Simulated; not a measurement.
# Cu5Tb, r2SCAN: a self-consistent calculation at fixed positions

Program: an electronic-structure code (development build), plane waves with its own PAW datasets. The cell is a known structure type with other elements put in, at an estimated volume. It was generated, and needn't be a real material.

## Input

Lengths are in Å, energies in eV and positions fractional. Keys for the starting density, mixing and convergence are left out.

```yaml
crystal:
  lattice:
    - [0.0, 3.49066724, 3.49066724]
    - [3.49066724, 0.0, 3.49066724]
    - [3.49066724, 3.49066724, 0.0]
  atoms:
    - { symbol: Cu, position: [0.625, 0.625, 0.625] }
    - { symbol: Cu, position: [0.125, 0.625, 0.625] }
    - { symbol: Cu, position: [0.625, 0.625, 0.125] }
    - { symbol: Cu, position: [0.625, 0.125, 0.625] }
    - { symbol: Tb, position: [0.0, 0.0, 0.0] }
    - { symbol: Cu, position: [0.25, 0.25, 0.25] }
kpoints:
  mp_grid: { grid: [5, 5, 5], shift: [0.0, 0.0, 0.0] }
magnetization:
  spin_polarized: false
scf:
  occupations: { method: tetrahedron }
hamiltonian:
  pseudopotentials: { kind: paw }
  xc: r2scan
basis:
  ecutwfc: 500
```

## Result

- Free energy: -43108.1710 eV per cell, -7184.6952 eV per atom (its zero depends on the PAW datasets)
- Valence electrons: 114
- k-points at the start of the run: 63 (the crystal's symmetry wasn't imposed)
- Spin: not polarised

Electrons near each atom are the smooth valence density's integral over a sphere (radii in Å: Cu 1.40, Tb 1.40). The spheres may overlap, only waves up to 11 Å⁻¹ are summed, and the values aren't ionic charges.

| Atom | Electrons |
|---|---|
| Cu 1 | 18.84 |
| Cu 2 | 18.85 |
| Cu 3 | 18.85 |
| Cu 4 | 18.85 |
| Tb 5 | 16.72 |
| Cu 6 | 18.24 |

Long-wave Fourier components of the smooth valence density, as its integral over the cell times exp(-iG·r), in electrons:

| h k l | d, Å | Re | Im |
|---|---|---|---|
| 0 0 1 | 4.031 | -9.00 | 6.73 |
| 0 1 0 | 4.031 | -9.00 | 6.73 |
| 1 0 0 | 4.031 | -9.00 | 6.73 |
| 1 1 1 | 4.031 | -9.00 | -6.73 |
| 0 1 1 | 3.491 | -2.68 | 0.00 |
| 1 0 1 | 3.491 | -2.68 | 0.00 |
| 1 1 0 | 3.491 | -2.68 | 0.00 |
| 1 2 1 | 2.468 | 22.9 | 0.00 |
| 2 1 1 | 2.468 | 22.9 | 0.00 |
| 0 1 -1 | 2.468 | 22.9 | 0.00 |
| 1 0 -1 | 2.468 | 22.9 | 0.00 |
| 1 1 2 | 2.468 | 22.9 | 0.00 |
| 1 -1 0 | 2.468 | 22.9 | 0.00 |
| 0 1 2 | 2.105 | 24.9 | 28.5 |

This state isn't known to be the ground state.
